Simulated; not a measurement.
# CeIn5Co, PBE +U: a self-consistent calculation at fixed positions

Program: an electronic-structure code (development build), plane waves with its own PAW datasets. The cell matches entry 1524640 of the Crystallography Open Database, at 1.001 times its volume per atom.

## Input

Lengths are in Å, energies in eV and positions fractional. Keys for the starting density, mixing and convergence are left out.

```yaml
crystal:
  lattice:
    - [4.60279091, 0.0, 0.0]
    - [0.0, 4.60279091, 0.0]
    - [0.0, 0.0, 7.5429349]
  atoms:
    - { symbol: Ce, position: [0.0, 0.0, 0.0], spin: 1.0 }
    - { symbol: In, position: [0.0, 0.5, 0.3103] }
    - { symbol: In, position: [0.5, 0.0, 0.3103] }
    - { symbol: In, position: [0.0, 0.5, 0.6897] }
    - { symbol: In, position: [0.5, 0.0, 0.6897] }
    - { symbol: Co, position: [0.0, 0.0, 0.5], spin: 3.0 }
    - { symbol: In, position: [0.5, 0.5, 0.0] }
kpoints:
  mp_grid: { grid: [4, 4, 3], shift: [0.5, 0.5, 0.0] }
magnetization:
  spin_polarized: true
scf:
  occupations: { method: fermi_dirac }
hamiltonian:
  pseudopotentials: { kind: paw }
  xc: pbe
  hubbard:
    projectors: atomic
    sites:
      - { species: Ce, l: f, u_eff: 6.88 }
      - { species: Co, l: d, u_eff: 1.12 }
basis:
  ecutwfc: 420
```

## Result

- Free energy: -39691.3491 eV per cell, -5670.1927 eV per atom (its zero depends on the PAW datasets)
- Energy extrapolated to zero smearing: -39691.3142 eV per cell
- Valence electrons: 94
- k-points at the start of the run: 24 (the crystal's symmetry wasn't imposed)
- Spin: collinear
- Total spin moment of the cell: about 1.0 μB

Electrons near each atom are the smooth valence density's integral over a sphere (radii in Å: Ce 1.40, In 1.40, Co 1.39). The spheres may overlap, only waves up to 11 Å⁻¹ are summed, and the values aren't ionic charges. The spin moments are the program's own, from other spheres that don't overlap.

| Atom | Electrons | Spin moment, μB |
|---|---|---|
| Ce 1 | 9.41 | 0.99 |
| In 2 | 11.53 | 0.00 |
| In 3 | 11.53 | 0.00 |
| In 4 | 11.53 | 0.00 |
| In 5 | 11.53 | 0.00 |
| Co 6 | 16.66 | -0.03 |
| In 7 | 11.53 | 0.00 |

Long-wave Fourier components of the smooth valence density, as its integral over the cell times exp(-iG·r), in electrons:

| h k l | d, Å | Re | Im |
|---|---|---|---|
| 0 0 1 | 7.543 | -11.7 | 0.00 |
| 0 1 0 | 4.603 | 12.6 | 0.00 |
| 1 0 0 | 4.603 | 12.6 | 0.00 |
| 0 1 1 | 3.929 | -16.9 | 0.00 |
| 0 1 -1 | 3.929 | -16.9 | 0.00 |
| 1 0 1 | 3.929 | -16.9 | 0.00 |
| 1 0 -1 | 3.929 | -16.9 | 0.00 |
| 0 0 2 | 3.772 | 3.29 | 0.00 |
| 1 1 0 | 3.255 | -5.99 | 0.00 |
| 1 -1 0 | 3.255 | -5.99 | 0.00 |
| 1 1 1 | 2.988 | 10.5 | 0.00 |
| 1 1 -1 | 2.988 | 10.5 | 0.00 |
| 1 -1 1 | 2.988 | 10.5 | 0.00 |
| 1 -1 -1 | 2.988 | 10.5 | 0.00 |

This state isn't known to be the ground state. An open f shell has many self-consistent states, and a run often ends in a higher one.
